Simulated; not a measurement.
# VO3Tl, r2SCAN with spin-orbit coupling: a self-consistent calculation at fixed positions

Program: an electronic-structure code (development build), plane waves with its own PAW datasets. The cell is a known structure type with other elements put in, then strained and with its atoms displaced. It was generated, and needn't be a real material.

## Input

Lengths are in Å, energies in eV and positions fractional. Keys for the starting density, mixing and convergence are left out.

```yaml
crystal:
  lattice:
    - [3.741106, -0.02291, -0.010781]
    - [-0.02291, 3.744003, 0.02215]
    - [-0.010962, 0.022521, 3.881732]
  atoms:
    - { symbol: V, position: [0.474975, 0.510316, 0.494016], spin: 2, spin_axis: [-0.00282, 0.0058, 0.99998] }
    - { symbol: O, position: [0.493084, 0.495829, 0.039659] }
    - { symbol: Tl, position: [0.988529, 0.00064, 0.000681] }
    - { symbol: O, position: [0.476474, 0.008537, 0.557372] }
    - { symbol: O, position: [0.002508, 0.493677, 0.534488] }
kpoints:
  mp_grid: { grid: [5, 5, 5], shift: [0.0, 0.0, 0.0] }
magnetization:
  noncollinear: true
  spin_orbit: true
scf:
  occupations: { method: fermi_dirac }
hamiltonian:
  pseudopotentials: { kind: paw_fr }
  xc: r2scan
basis:
  ecutwfc: 500
```

## Result

- Free energy: -16048.4342 eV per cell, -3209.6868 eV per atom (its zero depends on the PAW datasets)
- Energy extrapolated to zero smearing: -16048.4046 eV per cell
- Valence electrons: 44
- k-points at the start of the run: 125
- Spin: spinor wavefunctions
- Total spin moment of the cell: about (0.0, 0.0, 0.1) μB

Electrons near each atom are the smooth valence density's integral over a sphere (radii in Å: V 1.40, O 0.95, Tl 1.40). The spheres may overlap, only waves up to 11 Å⁻¹ are summed, and the values aren't ionic charges. The spin moments are the program's own, under a smooth weight round each atom that overlaps its neighbours', so an atom can show some of a neighbour's spin and they needn't add up to the total.

| Atom | Electrons | Spin moment (x, y, z), μB |
|---|---|---|
| V 1 | 13.87 | 0.00, 0.00, 0.06 |
| O 2 | 5.73 | 0.00, 0.00, 0.00 |
| Tl 3 | 11.29 | 0.00, 0.00, 0.00 |
| O 4 | 5.75 | 0.00, 0.00, 0.00 |
| O 5 | 5.77 | 0.00, 0.00, 0.01 |

Long-wave Fourier components of the smooth valence density, as the integral over the cell of the density times exp(-iG·r), in electrons:

| h k l | d, Å | Re | Im |
|---|---|---|---|
| 0 0 1 | 3.881 | -5.61 | 1.17 |
| 0 1 0 | 3.744 | -5.81 | -0.02 |
| 1 0 0 | 3.741 | -5.69 | -1.90 |
| 0 1 1 | 2.710 | 9.95 | 1.63 |
| 1 0 -1 | 2.701 | 9.19 | 1.37 |
| 1 0 1 | 2.686 | 9.43 | 2.84 |
| 0 1 -1 | 2.679 | 9.62 | -2.11 |
| 1 -1 0 | 2.662 | 9.23 | 1.60 |
| 1 1 0 | 2.630 | 9.18 | 0.92 |
| 1 -1 -1 | 2.208 | 8.06 | 2.53 |
| 1 -1 1 | 2.183 | 8.44 | -3.56 |
| 1 1 1 | 2.182 | 8.30 | -2.73 |
| 1 1 -1 | 2.173 | 7.83 | 3.35 |
| 0 0 2 | 1.941 | 16.4 | -4.21 |

This state isn't known to be the ground state.
